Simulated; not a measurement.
# K2Sb2Al2N7, a composed functional: a self-consistent calculation at fixed positions

Program: an electronic-structure code (development build), plane waves with its own PAW datasets. The cell is a known structure type with other elements put in, at an estimated volume. It was generated, and needn't be a real material.

## Input

Lengths are in Å, energies in eV and positions fractional. Keys for the starting density, mixing and convergence are left out.

```yaml
crystal:
  lattice:
    - [5.725881, 0.0, 0.0]
    - [-2.86294, 4.95876, 0.0]
    - [0.0, 0.0, 8.178377]
  atoms:
    - { symbol: K, position: [0.33333, 0.66667, 0.58969] }
    - { symbol: K, position: [0.66667, 0.33333, 0.41031] }
    - { symbol: Sb, position: [0.33333, 0.66667, 0.15516] }
    - { symbol: Sb, position: [0.66667, 0.33333, 0.84484] }
    - { symbol: Al, position: [0.0, 0.0, 0.21158] }
    - { symbol: Al, position: [0.0, 0.0, 0.78842] }
    - { symbol: "N", position: [0.16874, 0.83126, 0.2895] }
    - { symbol: "N", position: [0.16874, 0.33748, 0.2895] }
    - { symbol: "N", position: [0.66252, 0.83126, 0.2895] }
    - { symbol: "N", position: [0.83126, 0.16874, 0.7105] }
    - { symbol: "N", position: [0.33748, 0.16874, 0.7105] }
    - { symbol: "N", position: [0.83126, 0.66252, 0.7105] }
    - { symbol: "N", position: [0.0, 0.0, 0.0] }
kpoints:
  mp_grid: { grid: [4, 4, 3], shift: [0.0, 0.0, 0.5] }
magnetization:
  spin_polarized: false
scf:
  occupations: { method: fermi_dirac }
  lower_state_search: "off"
hamiltonian:
  pseudopotentials: { kind: paw }
  xc: { exchange: b88, correlation: pbe }
basis:
  ecutwfc: 420
```

## Result

- Free energy: -19861.4877 eV per cell, -1527.8067 eV per atom (its zero depends on the PAW datasets)
- Energy extrapolated to zero smearing: -19861.2161 eV per cell
- Valence electrons: 89
- k-points at the start of the run: 9
- Spin: not polarised

Electrons near each atom are the smooth valence density's integral over a sphere (radii in Å: K 1.40, Sb 1.40, Al 1.40, N 1.02). The spheres may overlap, only waves up to 11 Å⁻¹ are summed, and the values aren't ionic charges.

| Atom | Electrons |
|---|---|
| K 1 | 7.86 |
| K 2 | 7.86 |
| Sb 3 | 13.63 |
| Sb 4 | 13.63 |
| Al 5 | 4.39 |
| Al 6 | 4.39 |
| N 7 | 4.82 |
| N 8 | 4.82 |
| N 9 | 4.82 |
| N 10 | 4.82 |
| N 11 | 4.82 |
| N 12 | 4.82 |
| N 13 | 4.83 |

Long-wave Fourier components of the smooth valence density, as its integral over the cell times exp(-iG·r), in electrons:

| h k l | d, Å | Re | Im |
|---|---|---|---|
| 0 0 1 | 8.178 | 0.37 | 0.00 |
| 1 0 0 | 4.959 | -7.07 | 0.00 |
| 0 1 0 | 4.959 | -7.07 | 0.00 |
| 1 -1 0 | 4.959 | -7.07 | 0.00 |
| 1 0 1 | 4.240 | -13.9 | 0.00 |
| 1 0 -1 | 4.240 | 20.3 | 0.00 |
| 0 1 1 | 4.240 | 20.3 | 0.00 |
| 0 1 -1 | 4.240 | -13.9 | 0.00 |
| 1 -1 1 | 4.240 | 20.3 | 0.00 |
| 1 -1 -1 | 4.240 | -13.9 | 0.00 |
| 0 0 2 | 4.089 | -22.4 | 0.00 |
| 1 0 2 | 3.155 | -19.4 | 0.00 |
| 1 0 -2 | 3.155 | 20.7 | 0.00 |
| 0 1 2 | 3.155 | 20.7 | 0.00 |

This state isn't known to be the ground state.
